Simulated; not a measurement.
# Pd4Os2, PBE0: a self-consistent calculation at fixed positions

Program: an electronic-structure code (development build), plane waves with its own PAW datasets. The cell is a known structure type with other elements put in, at an estimated volume. It was generated, and needn't be a real material.

## Input

Lengths are in Å, energies in eV and positions fractional. Keys for the starting density, mixing and convergence are left out.

```yaml
crystal:
  lattice:
    - [0.0, 3.477087, 3.477087]
    - [3.477087, 0.0, 3.477087]
    - [3.477087, 3.477087, 0.0]
  atoms:
    - { symbol: Pd, position: [0.5, 0.5, 0.5] }
    - { symbol: Pd, position: [0.0, 0.5, 0.5] }
    - { symbol: Pd, position: [0.5, 0.5, 0.0] }
    - { symbol: Pd, position: [0.5, 0.0, 0.5] }
    - { symbol: Os, position: [0.125, 0.125, 0.125] }
    - { symbol: Os, position: [0.875, 0.875, 0.875] }
kpoints:
  mp_grid: { grid: [3, 3, 3], shift: [0, 0, 0] }
magnetization:
  spin_polarized: false
scf:
  occupations: { method: methfessel_paxton, width: 0.0753 }
hamiltonian:
  pseudopotentials: { kind: paw }
  xc: pbe0
basis:
  ecutwfc: 420
```

## Result

The hybrid ran on the mesh above. Its free energy and density were then corrected to a 5×5×5 mesh, by adding the change that a PBE run showed between the two meshes.

- Free energy: -50658.6870 eV per cell, -8443.1145 eV per atom (its zero depends on the PAW datasets)
- Valence electrons: 104
- k-points at the start of the run: 4
- Spin: not polarised

Electrons near each atom are the smooth valence density's integral over a sphere (radii in Å: Pd 1.40, Os 1.40). The spheres may overlap, only waves up to 11 Å⁻¹ are summed, and the values aren't ionic charges.

| Atom | Electrons |
|---|---|
| Pd 1 | 17.93 |
| Pd 2 | 17.93 |
| Pd 3 | 17.93 |
| Pd 4 | 17.93 |
| Os 5 | 14.54 |
| Os 6 | 14.54 |

Long-wave Fourier components of the smooth valence density, as its integral over the cell times exp(-iG·r), in electrons:

| h k l | d, Å | Re | Im |
|---|---|---|---|
| 0 0 1 | 4.015 | -11.7 | 0.00 |
| 0 1 0 | 4.015 | -11.7 | 0.00 |
| 1 0 0 | 4.015 | -11.7 | 0.00 |
| 1 1 1 | 4.015 | 11.7 | 0.00 |
| 0 1 -1 | 2.459 | 14.1 | 0.00 |
| 1 0 -1 | 2.459 | 14.1 | 0.00 |
| 1 1 2 | 2.459 | -14.1 | 0.00 |
| 1 2 1 | 2.459 | -14.1 | 0.00 |
| 1 -1 0 | 2.459 | 14.1 | 0.00 |
| 2 1 1 | 2.459 | -14.1 | 0.00 |
| 0 1 2 | 2.097 | -23.6 | 0.00 |
| 0 2 1 | 2.097 | -23.6 | 0.00 |
| 1 0 2 | 2.097 | -23.6 | 0.00 |
| 1 1 -1 | 2.097 | 23.6 | 0.00 |

This state isn't known to be the ground state.
